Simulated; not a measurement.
# SnMn3N, LDA: a self-consistent calculation at fixed positions

Program: an electronic-structure code (development build), plane waves with its own PAW datasets. The cell is strained, with displaced atoms. It was generated, and needn't be a real material.

## Input

Lengths are in Å, energies in eV and positions fractional. Keys for the starting density, mixing and convergence are left out.

```yaml
crystal:
  lattice:
    - [3.872802, -0.063659, 0.097304]
    - [-0.063659, 3.974124, 0.026407]
    - [0.097304, 0.026407, 3.947664]
  atoms:
    - { symbol: Sn, position: [0.967648, 0.034731, 0.029698] }
    - { symbol: Mn, position: [0.956578, 0.515102, 0.464267], spin: 4.5, spin_axis: [1.0, 0.0, 0.0] }
    - { symbol: Mn, position: [0.480742, 0.019199, 0.496303], spin: 4.5, spin_axis: [-0.5, 0.86602, 0.0] }
    - { symbol: Mn, position: [0.469809, 0.488719, 0.00689], spin: 4.5, spin_axis: [-0.49999, -0.86603, 0.0] }
    - { symbol: "N", position: [0.470326, 0.50346, 0.507766] }
kpoints:
  mp_grid: { grid: [5, 5, 5], shift: [0.5, 0.0, 0.0] }
magnetization:
  noncollinear: true
  spin_orbit: false
scf:
  occupations: { method: fermi_dirac, width: 0.091 }
hamiltonian:
  pseudopotentials: { kind: paw }
  xc: lda
basis:
  ecutwfc: 420
```

## Result

- Free energy: -17778.0312 eV per cell, -3555.6062 eV per atom (its zero depends on the PAW datasets)
- Energy extrapolated to zero smearing: -17777.9671 eV per cell
- Valence electrons: 64
- k-points at the start of the run: 63
- Spin: spinor wavefunctions
- Total spin moment of the cell: about (0.4, -0.3, 0.0) μB

Electrons near each atom are the smooth valence density's integral over a sphere (radii in Å: Sn 1.40, Mn 1.40, N 1.02). The spheres may overlap, only waves up to 11 Å⁻¹ are summed, and the values aren't ionic charges. The spin moments are the program's own, under a smooth weight round each atom that overlaps its neighbours', so an atom can show some of a neighbour's spin and they needn't add up to the total.

| Atom | Electrons | Spin moment (x, y, z), μB |
|---|---|---|
| Sn 1 | 12.61 | 0.00, 0.00, 0.00 |
| Mn 2 | 15.18 | 1.58, -0.28, 0.00 |
| Mn 3 | 15.04 | -0.72, 1.60, 0.00 |
| Mn 4 | 15.07 | -0.45, -1.63, 0.00 |
| N 5 | 5.12 | 0.04, -0.02, 0.00 |

Long-wave Fourier components of the smooth valence density, as its integral over the cell times exp(-iG·r), in electrons:

| h k l | d, Å | Re | Im |
|---|---|---|---|
| 0 1 0 | 3.972 | -6.17 | -3.27 |
| 0 0 1 | 3.944 | -5.79 | -5.17 |
| 1 0 0 | 3.868 | -6.17 | 0.82 |
| 1 0 1 | 2.833 | 2.04 | -4.31 |
| 0 1 1 | 2.819 | 0.14 | -1.26 |
| 1 -1 0 | 2.818 | 0.96 | -1.04 |
| 0 1 -1 | 2.779 | 0.42 | -3.00 |
| 1 1 0 | 2.727 | 0.48 | 1.20 |
| 1 0 -1 | 2.695 | 0.26 | 1.74 |
| 1 -1 1 | 2.322 | 27.7 | 8.80 |
| 1 1 1 | 2.292 | 28.2 | 3.87 |
| 1 -1 -1 | 2.265 | 27.5 | 7.22 |
| 1 1 -1 | 2.197 | 27.6 | 2.36 |
| 0 2 0 | 1.986 | 28.6 | -4.41 |

This state isn't known to be the ground state.
